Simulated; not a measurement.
# Be15B4, a composed functional: a self-consistent calculation at fixed positions

Program: an electronic-structure code (development build), plane waves with its own PAW datasets. The cell is a crystal's, with a point defect. It was generated, and needn't be a real material.

## Input

Lengths are in Å, energies in eV and positions fractional. Keys for the starting density, mixing and convergence are left out.

```yaml
crystal:
  lattice:
    - [6.709366, 0.026594, 0.021721]
    - [0.013297, 3.433471, 0.025553]
    - [3.37741, 0.066769, 7.040145]
  atoms:
    - { symbol: Be, position: [0.991021, 0.028941, 0.003021] }
    - { symbol: Be, position: [0.507583, 0.996048, 0.993544] }
    - { symbol: Be, position: [0.237258, 0.499359, 0.00274] }
    - { symbol: Be, position: [0.740877, 0.486683, 0.999096] }
    - { symbol: Be, position: [0.268435, 0.491146, 0.469273] }
    - { symbol: Be, position: [0.754125, 0.466313, 0.491509] }
    - { symbol: Be, position: [0.489316, 0.989085, 0.520429] }
    - { symbol: Be, position: [0.993009, 0.988529, 0.518043] }
    - { symbol: B, position: [0.413138, 0.503325, 0.169819] }
    - { symbol: B, position: [0.933353, 0.476024, 0.159028] }
    - { symbol: B, position: [0.334169, 0.003519, 0.835105] }
    - { symbol: B, position: [0.835241, 0.001556, 0.835449] }
    - { symbol: Be, position: [0.350617, 0.983416, 0.302188] }
    - { symbol: Be, position: [0.854045, 0.967291, 0.307582] }
    - { symbol: Be, position: [0.101772, 0.50045, 0.307004] }
    - { symbol: Be, position: [0.597734, 0.476517, 0.309495] }
    - { symbol: Be, position: [0.400646, 0.461131, 0.695518] }
    - { symbol: Be, position: [0.909738, 0.495128, 0.690134] }
    - { symbol: Be, position: [0.127458, 0.97501, 0.71157] }
kpoints:
  mp_grid: { grid: [3, 5, 3], shift: [0.5, 0.5, 0.5] }
magnetization:
  spin_polarized: false
scf:
  occupations: { method: gaussian, width: 0.0213 }
  lower_state_search: "off"
hamiltonian:
  pseudopotentials: { kind: paw }
  xc: { exchange: rpw86, correlation: pbe }
basis:
  ecutwfc: 420
```

## Result

- Free energy: -2052.9689 eV per cell, -108.0510 eV per atom (its zero depends on the PAW datasets)
- Energy extrapolated to zero smearing: -2052.9685 eV per cell
- Valence electrons: 42
- k-points at the start of the run: 23
- Spin: not polarised

Electrons near each atom are the smooth valence density's integral over a sphere (radii in Å: Be 1.31, B 1.15). The spheres may overlap, only waves up to 11 Å⁻¹ are summed, and the values aren't ionic charges.

| Atom | Electrons |
|---|---|
| Be 1 | 2.50 |
| Be 2 | 2.24 |
| Be 3 | 2.44 |
| Be 4 | 2.33 |
| Be 5 | 2.51 |
| Be 6 | 2.20 |
| Be 7 | 2.28 |
| Be 8 | 2.34 |
| B 9 | 3.14 |
| B 10 | 3.11 |
| B 11 | 2.96 |
| B 12 | 3.09 |
| Be 13 | 2.54 |
| Be 14 | 2.42 |
| Be 15 | 2.61 |
| Be 16 | 2.46 |
| Be 17 | 2.39 |
| Be 18 | 2.39 |
| Be 19 | 2.61 |

Long-wave Fourier components of the smooth valence density, as its integral over the cell times exp(-iG·r), in electrons:

| h k l | d, Å | Re | Im |
|---|---|---|---|
| 0 0 1 | 7.029 | 1.68 | -1.39 |
| 1 0 1 | 6.070 | 0.59 | 1.21 |
| 1 0 0 | 6.040 | 1.17 | -1.36 |
| 1 0 2 | 3.853 | -0.74 | 0.42 |
| 1 0 -1 | 3.830 | -0.18 | -0.41 |
| 0 0 2 | 3.514 | -1.35 | 0.84 |
| 0 1 0 | 3.433 | -0.71 | -0.58 |
| 2 0 1 | 3.355 | -0.76 | -0.14 |
| 0 1 1 | 3.103 | 0.37 | 4.96 |
| 0 1 -1 | 3.067 | 0.24 | -5.35 |
| 2 0 2 | 3.035 | -0.11 | -6.32 |
| 2 0 0 | 3.020 | 0.82 | 5.72 |
| 1 1 1 | 3.006 | 0.16 | 0.07 |
| 1 1 0 | 2.985 | 0.62 | -0.16 |

This state isn't known to be the ground state.
